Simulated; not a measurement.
# BrBi2O4Mn, r2SCAN +U: a self-consistent calculation at fixed positions

Program: an electronic-structure code (development build), plane waves with its own PAW datasets. The cell is a known structure type with other elements put in, then strained and with its atoms displaced. It was generated, and needn't be a real material.

## Input

Lengths are in Å, energies in eV and positions fractional. Keys for the starting density, mixing and convergence are left out.

```yaml
crystal:
  lattice:
    - [3.757421, 0.014321, 0.013755]
    - [0.014321, 3.734041, -0.000345]
    - [0.032629, -0.000819, 8.902936]
  atoms:
    - { symbol: Br, position: [0.97346, 0.01159, 0.48793] }
    - { symbol: Bi, position: [0.502485, 0.519224, 0.725308] }
    - { symbol: Bi, position: [0.491632, 0.487995, 0.278294] }
    - { symbol: O, position: [0.507116, 0.003258, 0.839306] }
    - { symbol: O, position: [0.997575, 0.501164, 0.849139] }
    - { symbol: O, position: [0.502835, 0.987684, 0.14917] }
    - { symbol: O, position: [0.009282, 0.526972, 0.144706] }
    - { symbol: Mn, position: [0.983671, 0.020422, 0.995772] }
kpoints:
  mp_grid: { grid: [5, 5, 2], shift: [0.5, 0.0, 0.0] }
magnetization:
  spin_polarized: true
scf:
  occupations: { method: fermi_dirac, width: 0.142 }
hamiltonian:
  pseudopotentials: { kind: paw }
  xc: r2scan
  hubbard:
    projectors: all-electron-ortho-atomic
    sites: [{ species: Mn, l: d, u_eff: 1.45 }]
basis:
  ecutwfc: 500
```

## Result

- Free energy: -33792.8529 eV per cell, -4224.1066 eV per atom (its zero depends on the PAW datasets)
- Energy extrapolated to zero smearing: -33792.7650 eV per cell
- Valence electrons: 76
- k-points at the start of the run: 26
- Spin: collinear
- Total spin moment of the cell: about 4.1 μB

Electrons near each atom are the smooth valence density's integral over a sphere (radii in Å: Br 1.40, Bi 1.40, O 0.95, Mn 1.40). The spheres may overlap, only waves up to 11 Å⁻¹ are summed, and the values aren't ionic charges. The spin moments are the program's own, from other spheres that don't overlap.

| Atom | Electrons | Spin moment, μB |
|---|---|---|
| Br 1 | 6.16 | 0.00 |
| Bi 2 | 12.91 | 0.00 |
| Bi 3 | 12.80 | 0.00 |
| O 4 | 5.74 | -0.06 |
| O 5 | 5.70 | -0.11 |
| O 6 | 5.68 | -0.13 |
| O 7 | 5.65 | -0.19 |
| Mn 8 | 13.81 | 4.09 |

Eigenvalues of the Hubbard occupation matrices (spin up; spin down):

- Mn 8 3d: 0.86 0.94 0.96 1.00 1.00; 0.02 0.03 0.08 0.09 0.10

Long-wave Fourier components of the smooth valence density, as its integral over the cell times exp(-iG·r), in electrons:

| h k l | d, Å | Re | Im |
|---|---|---|---|
| 0 0 1 | 8.903 | 16.9 | 0.32 |
| 0 0 2 | 4.451 | -10.2 | 1.42 |
| 1 0 0 | 3.757 | -3.74 | 1.59 |
| 0 1 0 | 3.734 | -3.49 | -0.16 |
| 1 0 1 | 3.471 | 9.88 | 0.52 |
| 1 0 -1 | 3.453 | 11.8 | 0.72 |
| 0 1 -1 | 3.444 | 10.8 | -0.56 |
| 0 1 1 | 3.443 | 9.41 | -0.43 |
| 0 0 3 | 2.968 | -2.10 | -1.52 |
| 1 0 2 | 2.882 | 27.1 | 2.43 |
| 0 1 -2 | 2.861 | 24.0 | -2.47 |
| 1 0 -2 | 2.861 | 27.6 | 0.84 |
| 0 1 2 | 2.860 | 27.3 | -1.59 |
| 1 1 0 | 2.659 | 8.87 | 0.85 |

This state isn't known to be the ground state.
